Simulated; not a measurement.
# N8, r2SCAN: a self-consistent calculation at fixed positions

Program: an electronic-structure code (development build), plane waves with its own PAW datasets. The cell is strained, with displaced atoms. It was generated, and needn't be a real material.

## Input

Lengths are in Å, energies in eV and positions fractional. Keys for the starting density, mixing and convergence are left out.

```yaml
crystal:
  lattice:
    - [5.68941634, 0.06095541, -0.05783318]
    - [0.06095541, 5.52780794, 0.14395307]
    - [-0.05783318, 0.14395307, 5.6899611]
  atoms:
    - { symbol: "N", position: [0.04895966, 0.06654242, 0.06545104] }
    - { symbol: "N", position: [0.43485987, 0.95149411, 0.56354341] }
    - { symbol: "N", position: [0.56131966, 0.44233321, 0.94183328] }
    - { symbol: "N", position: [0.94057377, 0.56386998, 0.43460426] }
    - { symbol: "N", position: [0.93723245, 0.95477981, 0.93716471] }
    - { symbol: "N", position: [0.5673757, 0.04423448, 0.46884008] }
    - { symbol: "N", position: [0.43638967, 0.52767256, 0.05518543] }
    - { symbol: "N", position: [0.03806036, 0.4262538, 0.58367764] }
kpoints:
  mp_grid: { grid: [3, 3, 3], shift: [0.5, 0.0, 0.0] }
magnetization:
  spin_polarized: false
scf:
  occupations: { method: fermi_dirac }
  lower_state_search: "off"
hamiltonian:
  pseudopotentials: { kind: paw }
  xc: r2scan
basis:
  ecutwfc: 500
```

## Result

- Free energy: -3077.1739 eV per cell, -384.6467 eV per atom (its zero depends on the PAW datasets)
- Energy extrapolated to zero smearing: -3077.1739 eV per cell
- Valence electrons: 40
- k-points at the start of the run: 14
- Spin: not polarised

Electrons near each atom are the smooth valence density's integral over a sphere (radii in Å: N 1.02). The spheres may overlap, only waves up to 11 Å⁻¹ are summed, and the values aren't ionic charges.

| Atom | Electrons |
|---|---|
| N 1 | 5.28 |
| N 2 | 5.68 |
| N 3 | 5.59 |
| N 4 | 5.08 |
| N 5 | 5.28 |
| N 6 | 5.68 |
| N 7 | 5.58 |
| N 8 | 5.08 |

Long-wave Fourier components of the smooth valence density, as its integral over the cell times exp(-iG·r), in electrons:

| h k l | d, Å | Re | Im |
|---|---|---|---|
| 1 0 0 | 5.687 | 0.46 | 0.91 |
| 0 0 1 | 5.683 | 0.13 | 1.31 |
| 0 1 0 | 5.521 | 0.26 | -1.47 |
| 0 1 1 | 4.067 | -0.72 | -0.58 |
| 1 0 -1 | 4.063 | 0.34 | 0.01 |
| 1 1 0 | 4.007 | 0.09 | -0.14 |
| 1 0 1 | 3.978 | 0.02 | -0.83 |
| 1 -1 0 | 3.918 | 0.36 | 0.28 |
| 0 1 -1 | 3.862 | -1.66 | -1.41 |
| 1 1 1 | 3.310 | 22.6 | 0.32 |
| 1 -1 -1 | 3.306 | 22.7 | 1.55 |
| 1 1 -1 | 3.241 | 21.6 | 1.70 |
| 1 -1 1 | 3.151 | 21.4 | -0.74 |
| 2 0 0 | 2.844 | 17.9 | 1.07 |

This state isn't known to be the ground state.
